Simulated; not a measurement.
# Au2Bi2Cl8, r2SCAN: a self-consistent calculation at fixed positions

Program: an electronic-structure code (development build), plane waves with its own PAW datasets. The cell is a known structure type with other elements put in, at an estimated volume. It was generated, and needn't be a real material.

## Input

Lengths are in Å, energies in eV and positions fractional. Keys for the starting density, mixing and convergence are left out.

```yaml
crystal:
  lattice:
    - [0.0, 5.797811, 0.0]
    - [6.120298, -2.898905, 0.0]
    - [2.018205, 0.0, -9.422084]
  atoms:
    - { symbol: Au, position: [0.0, 0.5, 0.5] }
    - { symbol: Au, position: [0.5, 0.5, 0.0] }
    - { symbol: Bi, position: [0.226, 0.0, 0.75] }
    - { symbol: Bi, position: [0.774, 0.0, 0.25] }
    - { symbol: Cl, position: [0.7956, 0.124, 0.57] }
    - { symbol: Cl, position: [0.6716, 0.876, 0.93] }
    - { symbol: Cl, position: [0.2044, 0.876, 0.43] }
    - { symbol: Cl, position: [0.3284, 0.124, 0.07] }
    - { symbol: Cl, position: [0.7211, 0.5388, 0.645] }
    - { symbol: Cl, position: [0.1823, 0.4612, 0.855] }
    - { symbol: Cl, position: [0.2789, 0.4612, 0.355] }
    - { symbol: Cl, position: [0.8177, 0.5388, 0.145] }
kpoints:
  mp_grid: { grid: [4, 3, 2], shift: [0.0, 0.0, 0.5] }
magnetization:
  spin_polarized: false
scf:
  occupations: { method: fermi_dirac, width: 0.0489 }
  lower_state_search: "off"
hamiltonian:
  pseudopotentials: { kind: paw }
  xc: r2scan
basis:
  ecutwfc: 500
```

## Result

- Free energy: -59819.8941 eV per cell, -4984.9912 eV per atom (its zero depends on the PAW datasets)
- Energy extrapolated to zero smearing: -59819.8412 eV per cell
- Valence electrons: 124
- k-points at the start of the run: 12
- Spin: not polarised

Electrons near each atom are the smooth valence density's integral over a sphere (radii in Å: Au 1.40, Bi 1.40, Cl 1.28). The spheres may overlap, only waves up to 11 Å⁻¹ are summed, and the values aren't ionic charges.

| Atom | Electrons |
|---|---|
| Au 1 | 18.16 |
| Au 2 | 18.16 |
| Bi 3 | 12.43 |
| Bi 4 | 12.43 |
| Cl 5 | 6.25 |
| Cl 6 | 6.25 |
| Cl 7 | 6.25 |
| Cl 8 | 6.25 |
| Cl 9 | 6.25 |
| Cl 10 | 6.25 |
| Cl 11 | 6.25 |
| Cl 12 | 6.25 |

Long-wave Fourier components of the smooth valence density, as its integral over the cell times exp(-iG·r), in electrons:

| h k l | d, Å | Re | Im |
|---|---|---|---|
| 0 1 0 | 5.984 | -14.9 | 0.00 |
| 1 0 0 | 5.218 | 3.95 | 0.00 |
| 1 -1 0 | 5.218 | 3.95 | 0.00 |
| 1 -1 -1 | 4.752 | 21.0 | 0.00 |
| 1 0 1 | 4.752 | -21.0 | 0.00 |
| 0 0 2 | 4.711 | 16.8 | 0.00 |
| 1 -1 1 | 4.398 | 45.1 | 0.00 |
| 1 0 -1 | 4.398 | -45.1 | 0.00 |
| 0 1 2 | 4.148 | -41.6 | 0.00 |
| 1 0 2 | 3.667 | 12.3 | 0.00 |
| 1 -1 -2 | 3.667 | 12.3 | 0.00 |
| 0 1 -2 | 3.374 | -26.6 | 0.00 |
| 1 -1 2 | 3.348 | -19.2 | 0.00 |
| 1 0 -2 | 3.348 | -19.2 | 0.00 |

This state isn't known to be the ground state.
